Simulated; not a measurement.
# NiTl2Cl6, r2SCAN: a self-consistent calculation at fixed positions

Program: an electronic-structure code (development build), plane waves with its own PAW datasets. The cell is a known structure type with other elements put in, at an estimated volume. It was generated, and needn't be a real material.

## Input

Lengths are in Å, energies in eV and positions fractional. Keys for the starting density, mixing and convergence are left out.

```yaml
crystal:
  lattice:
    - [6.814634, 0.0, 0.0]
    - [-3.407317, 5.901652, 0.0]
    - [-3.407317, 1.967217, 5.781756]
  atoms:
    - { symbol: Ni, position: [0.5, 0.5, 0.5001] }
    - { symbol: Tl, position: [0.7657, 0.2343, 0.297] }
    - { symbol: Tl, position: [0.2343, 0.7657, 0.703] }
    - { symbol: Cl, position: [0.37217, 0.26833, 0.25641] }
    - { symbol: Cl, position: [0.73167, 0.84743, 0.25641] }
    - { symbol: Cl, position: [0.15257, 0.62783, 0.25641] }
    - { symbol: Cl, position: [0.62783, 0.73167, 0.74359] }
    - { symbol: Cl, position: [0.26833, 0.15257, 0.74359] }
    - { symbol: Cl, position: [0.84743, 0.37217, 0.74359] }
kpoints:
  mp_grid: { grid: [3, 3, 3], shift: [0.0, 0.0, 0.5] }
magnetization:
  spin_polarized: false
scf:
  occupations: { method: fermi_dirac, width: 0.0104 }
  lower_state_search: "off"
hamiltonian:
  pseudopotentials: { kind: paw }
  xc: r2scan
basis:
  ecutwfc: 500
```

## Result

- Free energy: -35269.9826 eV per cell, -3918.8870 eV per atom (its zero depends on the PAW datasets)
- Energy extrapolated to zero smearing: -35269.9779 eV per cell
- Valence electrons: 86
- k-points at the start of the run: 14
- Spin: not polarised

Electrons near each atom are the smooth valence density's integral over a sphere (radii in Å: Ni 1.38, Tl 1.40, Cl 1.28). The spheres may overlap, only waves up to 11 Å⁻¹ are summed, and the values aren't ionic charges.

| Atom | Electrons |
|---|---|
| Ni 1 | 17.22 |
| Tl 2 | 11.12 |
| Tl 3 | 11.12 |
| Cl 4 | 6.16 |
| Cl 5 | 6.16 |
| Cl 6 | 6.16 |
| Cl 7 | 6.16 |
| Cl 8 | 6.16 |
| Cl 9 | 6.16 |

Long-wave Fourier components of the smooth valence density, as its integral over the cell times exp(-iG·r), in electrons:

| h k l | d, Å | Re | Im |
|---|---|---|---|
| 0 0 1 | 5.782 | -23.9 | 0.01 |
| 0 1 0 | 5.587 | -16.9 | 0.00 |
| 1 0 0 | 5.587 | -16.9 | 0.00 |
| 1 -1 -1 | 5.587 | -16.9 | -0.01 |
| 0 1 1 | 4.879 | 2.58 | -0.01 |
| 1 0 -1 | 4.879 | 2.58 | 0.01 |
| 1 -1 0 | 4.879 | 2.59 | 0.00 |
| 0 1 -1 | 3.494 | 24.5 | 0.01 |
| 1 0 1 | 3.494 | 24.5 | -0.01 |
| 1 -1 -2 | 3.494 | 24.5 | 0.02 |
| 1 1 0 | 3.407 | 18.9 | 0.00 |
| 1 -2 -1 | 3.407 | 18.9 | 0.01 |
| 2 -1 -1 | 3.407 | 18.9 | 0.01 |
| 0 1 2 | 2.991 | -5.58 | 0.02 |

This state isn't known to be the ground state.
